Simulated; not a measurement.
# MgCNi3, PBE +U: a self-consistent calculation at fixed positions

Program: an electronic-structure code (development build), plane waves with its own PAW datasets. The cell is strained, with displaced atoms. It was generated, and needn't be a real material.

## Input

Lengths are in Å, energies in eV and positions fractional. Keys for the starting density, mixing and convergence are left out.

```yaml
crystal:
  lattice:
    - [3.804938, 0.021968, -0.086516]
    - [0.021968, 3.720546, -0.02523]
    - [-0.086516, -0.02523, 3.770305]
  atoms:
    - { symbol: Mg, position: [0.974937, 0.962276, 0.043876] }
    - { symbol: C, position: [0.486797, 0.495717, 0.514433] }
    - { symbol: Ni, position: [0.950274, 0.514427, 0.512107] }
    - { symbol: Ni, position: [0.512788, 0.939911, 0.532857] }
    - { symbol: Ni, position: [0.440498, 0.485122, 0.001154] }
kpoints:
  mp_grid: { grid: [5, 5, 5], shift: [0.5, 0.5, 0.5] }
magnetization:
  spin_polarized: false
scf:
  occupations: { method: fermi_dirac }
  lower_state_search: "off"
hamiltonian:
  pseudopotentials: { kind: paw }
  xc: pbe
  hubbard:
    projectors: all-electron-ortho-atomic
    sites: [{ species: Ni, l: d, u_eff: 6.37 }]
basis:
  ecutwfc: 420
```

## Result

- Free energy: -19685.0633 eV per cell, -3937.0127 eV per atom (its zero depends on the PAW datasets)
- Energy extrapolated to zero smearing: -19685.0169 eV per cell
- Valence electrons: 68
- k-points at the start of the run: 63
- Spin: not polarised

Electrons near each atom are the smooth valence density's integral over a sphere (radii in Å: Mg 1.40, C 1.06, Ni 1.38). The spheres may overlap, only waves up to 11 Å⁻¹ are summed, and the values aren't ionic charges.

| Atom | Electrons |
|---|---|
| Mg 1 | 9.29 |
| C 2 | 4.36 |
| Ni 3 | 18.47 |
| Ni 4 | 18.67 |
| Ni 5 | 18.40 |

Eigenvalues of the Hubbard occupation matrices (for one spin):

- Ni 3 3d: 0.82 0.89 0.90 0.96 0.96
- Ni 4 3d: 0.81 0.88 0.90 0.96 0.96
- Ni 5 3d: 0.82 0.89 0.90 0.96 0.96

Long-wave Fourier components of the smooth valence density, as its integral over the cell times exp(-iG·r), in electrons:

| h k l | d, Å | Re | Im |
|---|---|---|---|
| 1 0 0 | 3.802 | -9.73 | 1.36 |
| 0 0 1 | 3.767 | -9.88 | 2.24 |
| 0 1 0 | 3.720 | -11.1 | 7.28 |
| 1 0 -1 | 2.739 | -3.10 | -5.00 |
| 1 1 0 | 2.674 | -5.25 | 1.97 |
| 0 1 -1 | 2.664 | -2.89 | -5.08 |
| 1 -1 0 | 2.644 | -2.34 | 3.77 |
| 0 1 1 | 2.630 | -4.15 | -5.81 |
| 1 0 1 | 2.617 | -3.55 | -12.0 |
| 1 1 -1 | 2.224 | 34.4 | 17.7 |
| 1 -1 -1 | 2.187 | 36.3 | 6.54 |
| 1 -1 1 | 2.142 | 34.2 | -2.30 |
| 1 1 1 | 2.139 | 36.6 | 8.31 |
| 2 0 0 | 1.901 | 31.8 | 13.1 |

This state isn't known to be the ground state.
